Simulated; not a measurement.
# CuCrS2, PBE: a self-consistent calculation at fixed positions

Program: an electronic-structure code (development build), plane waves with its own PAW datasets. The cell is strained, with displaced atoms. It was generated, and needn't be a real material.

## Input

Lengths are in Å, energies in eV and positions fractional. Keys for the starting density, mixing and convergence are left out.

```yaml
crystal:
  lattice:
    - [1.754397, 3.032643, 0.001621]
    - [-1.743365, 3.026274, -0.00399]
    - [0.00635, -2.022083, 6.266883]
  atoms:
    - { symbol: Cu, position: [0.173443, 0.095586, 0.435095], spin: 1, spin_axis: [1.0, 0.0, 0.0] }
    - { symbol: Cr, position: [0.962488, 0.015578, 0.00458], spin: 3, spin_axis: [1.0, 0.0, 0.0] }
    - { symbol: S, position: [0.305137, 0.371383, 0.820715] }
    - { symbol: S, position: [0.737961, 0.788302, 0.176261] }
kpoints:
  mp_grid: { grid: [6, 6, 3], shift: [0.0, 0.0, 0.0] }
magnetization:
  noncollinear: true
  spin_orbit: false
  spin_spiral: { q: [0.5, 0.0, 0.0] }
scf:
  occupations: { method: fermi_dirac }
hamiltonian:
  pseudopotentials: { kind: paw }
  xc: pbe
basis:
  ecutwfc: 420
```

## Result

- Free energy: -11807.4456 eV per cell, -2951.8614 eV per atom (its zero depends on the PAW datasets)
- Energy extrapolated to zero smearing: -11807.4357 eV per cell
- Valence electrons: 45
- k-points at the start of the run: 56
- Spin: spinor wavefunctions

Electrons near each atom are the smooth valence density's integral over a sphere (radii in Å: Cu 1.40, Cr 1.40, S 1.32). The spheres may overlap, only waves up to 11 Å⁻¹ are summed, and the values aren't ionic charges. The spin moments are the program's own, under a smooth weight round each atom that overlaps its neighbours', so an atom can show some of a neighbour's spin and they needn't add up to the total. Each is in the spiral's frame at its atom.

| Atom | Electrons | Spin moment (x, y, z), μB |
|---|---|---|
| Cu 1 | 18.27 | 0.02, -0.01, 0.00 |
| Cr 2 | 14.20 | 2.03, 0.01, 0.00 |
| S 3 | 5.59 | 0.01, -0.01, 0.00 |
| S 4 | 5.71 | 0.08, 0.07, 0.00 |

Long-wave Fourier components of the smooth valence density, as the integral over the cell of the density times exp(-iG·r), in electrons:

| h k l | d, Å | Re | Im |
|---|---|---|---|
| 0 0 1 | 6.266 | 0.67 | -7.29 |
| 0 0 2 | 3.133 | 16.3 | 10.2 |
| 1 0 0 | 2.996 | 14.8 | -10.5 |
| 1 1 -1 | 2.991 | 16.6 | 14.1 |
| 0 1 0 | 2.985 | 20.1 | -8.47 |
| 1 0 -1 | 2.885 | 3.07 | 17.4 |
| 1 1 0 | 2.883 | 3.87 | -10.3 |
| 0 1 -1 | 2.882 | -2.66 | 13.9 |
| 1 0 1 | 2.552 | 0.65 | 9.79 |
| 1 1 -2 | 2.547 | 0.05 | -8.33 |
| 0 1 1 | 2.540 | -2.44 | 0.18 |
| 0 1 -2 | 2.360 | 8.18 | -12.0 |
| 1 0 -2 | 2.358 | 1.28 | -9.47 |
| 1 1 1 | 2.358 | 2.12 | 14.7 |

This state isn't known to be the ground state.
